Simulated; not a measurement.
# Ag6Sm2, r2SCAN: a self-consistent calculation at fixed positions

Program: an electronic-structure code (development build), plane waves with its own PAW datasets. The cell is a known structure type with other elements put in, at an estimated volume. It was generated, and needn't be a real material.

## Input

Lengths are in Å, energies in eV and positions fractional. Keys for the starting density, mixing and convergence are left out.

```yaml
crystal:
  lattice:
    - [4.29868898, 0.0, 0.0]
    - [0.0, 8.59737796, 0.0]
    - [0.0, 0.0, 4.29868898]
  atoms:
    - { symbol: Ag, position: [0.0, 0.25, 0.5], spin: 0.0 }
    - { symbol: Ag, position: [0.0, 0.75, 0.5], spin: 0.0 }
    - { symbol: Ag, position: [0.5, 0.0, 0.5], spin: 0.0 }
    - { symbol: Ag, position: [0.5, 0.5, 0.5], spin: 0.0 }
    - { symbol: Ag, position: [0.5, 0.25, 0.0], spin: 0.0 }
    - { symbol: Ag, position: [0.5, 0.75, 0.0], spin: 0.0 }
    - { symbol: Sm, position: [0.0, 0.0, 0.0], spin: 5.0 }
    - { symbol: Sm, position: [0.0, 0.5, 0.0], spin: -5.0 }
kpoints:
  mp_grid: { grid: [4, 2, 4], shift: [0.0, 0.5, 0.0] }
magnetization:
  spin_polarized: true
scf:
  occupations: { method: gaussian, width: 0.1233 }
hamiltonian:
  pseudopotentials: { kind: paw }
  xc: r2scan
basis:
  ecutwfc: 500
```

## Result

- Free energy: -62139.7034 eV per cell, -7767.4629 eV per atom (its zero depends on the PAW datasets)
- Energy extrapolated to zero smearing: -62139.6712 eV per cell
- Valence electrons: 146
- k-points at the start of the run: 16 (the crystal's symmetry wasn't imposed)
- Spin: collinear
- Total spin moment of the cell: about 0.0 μB

Electrons near each atom are the smooth valence density's integral over a sphere (radii in Å: Ag 1.40, Sm 1.40). The spheres may overlap, only waves up to 11 Å⁻¹ are summed, and the values aren't ionic charges. The spin moments are the program's own, from other spheres that don't overlap.

| Atom | Electrons | Spin moment, μB |
|---|---|---|
| Ag 1 | 18.15 | 0.00 |
| Ag 2 | 18.15 | 0.00 |
| Ag 3 | 18.15 | 0.04 |
| Ag 4 | 18.15 | -0.04 |
| Ag 5 | 18.15 | 0.00 |
| Ag 6 | 18.15 | 0.00 |
| Sm 7 | 13.83 | 5.64 |
| Sm 8 | 13.83 | -5.64 |

Long-wave Fourier components of the smooth valence density, as its integral over the cell times exp(-iG·r), in electrons:

| h k l | d, Å | Re | Im |
|---|---|---|---|
| 0 0 1 | 4.299 | -8.02 | 0.00 |
| 0 2 0 | 4.299 | -7.99 | 0.00 |
| 1 0 0 | 4.299 | -8.02 | 0.00 |
| 0 2 1 | 3.040 | -7.79 | 0.00 |
| 0 2 -1 | 3.040 | -7.79 | 0.00 |
| 1 0 1 | 3.040 | -7.83 | 0.00 |
| 1 0 -1 | 3.040 | -7.83 | 0.00 |
| 1 2 0 | 3.040 | -7.78 | 0.00 |
| 1 -2 0 | 3.040 | -7.78 | 0.00 |
| 1 2 1 | 2.482 | 78.7 | 0.00 |
| 1 2 -1 | 2.482 | 78.7 | 0.00 |
| 1 -2 1 | 2.482 | 78.7 | 0.00 |
| 1 -2 -1 | 2.482 | 78.7 | 0.00 |
| 0 0 2 | 2.149 | 66.7 | 0.00 |

This state isn't known to be the ground state. An open f shell has many self-consistent states, and a run often ends in a higher one.
